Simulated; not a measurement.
# PTlBa2, r2SCAN: a self-consistent calculation at fixed positions

Program: an electronic-structure code (development build), plane waves with its own PAW datasets. The cell is a known structure type with other elements put in, at an estimated volume. It was generated, and needn't be a real material.

## Input

Lengths are in Å, energies in eV and positions fractional. Keys for the starting density, mixing and convergence are left out.

```yaml
crystal:
  lattice:
    - [2.349158, 4.068858, 0.0]
    - [-2.349158, 4.068858, 0.0]
    - [-2.349158, 1.356283, 7.680038]
  atoms:
    - { symbol: P, position: [0.5, 0.0, 0.5] }
    - { symbol: Tl, position: [0.0, 0.0, 0.0] }
    - { symbol: Ba, position: [0.245, 0.51, 0.735] }
    - { symbol: Ba, position: [0.755, 0.49, 0.265] }
kpoints:
  mp_grid: { grid: [5, 5, 3], shift: [0.0, 0.5, 0.0] }
magnetization:
  spin_polarized: false
scf:
  occupations: { method: fermi_dirac }
  lower_state_search: "off"
hamiltonian:
  pseudopotentials: { kind: paw }
  xc: r2scan
basis:
  ecutwfc: 500
```

## Result

- Free energy: -24149.0113 eV per cell, -6037.2528 eV per atom (its zero depends on the PAW datasets)
- Energy extrapolated to zero smearing: -24148.9524 eV per cell
- Valence electrons: 38
- k-points at the start of the run: 24
- Spin: not polarised

Electrons near each atom are the smooth valence density's integral over a sphere (radii in Å: P 1.39, Tl 1.40, Ba 1.40). The spheres may overlap, only waves up to 11 Å⁻¹ are summed, and the values aren't ionic charges.

| Atom | Electrons |
|---|---|
| P 1 | 4.33 |
| Tl 2 | 11.34 |
| Ba 3 | 7.38 |
| Ba 4 | 7.38 |

Long-wave Fourier components of the smooth valence density, as its integral over the cell times exp(-iG·r), in electrons:

| h k l | d, Å | Re | Im |
|---|---|---|---|
| 0 0 1 | 7.680 | 5.58 | 0.00 |
| 0 1 1 | 4.007 | 6.07 | 0.00 |
| 1 0 0 | 4.007 | 6.08 | 0.00 |
| 1 1 0 | 4.007 | 6.08 | 0.00 |
| 0 0 2 | 3.840 | 1.95 | 0.00 |
| 0 1 0 | 3.837 | 1.56 | 0.00 |
| 1 0 -1 | 3.837 | 1.58 | 0.00 |
| 1 1 1 | 3.837 | 1.58 | 0.00 |
| 0 1 2 | 3.323 | 17.9 | 0.00 |
| 1 0 1 | 3.323 | 17.9 | 0.00 |
| 1 1 -1 | 3.323 | 17.9 | 0.00 |
| 0 1 -1 | 3.050 | 6.28 | 0.00 |
| 1 1 2 | 3.050 | 6.30 | 0.00 |
| 1 0 -2 | 3.050 | 6.30 | 0.00 |

This state isn't known to be the ground state.
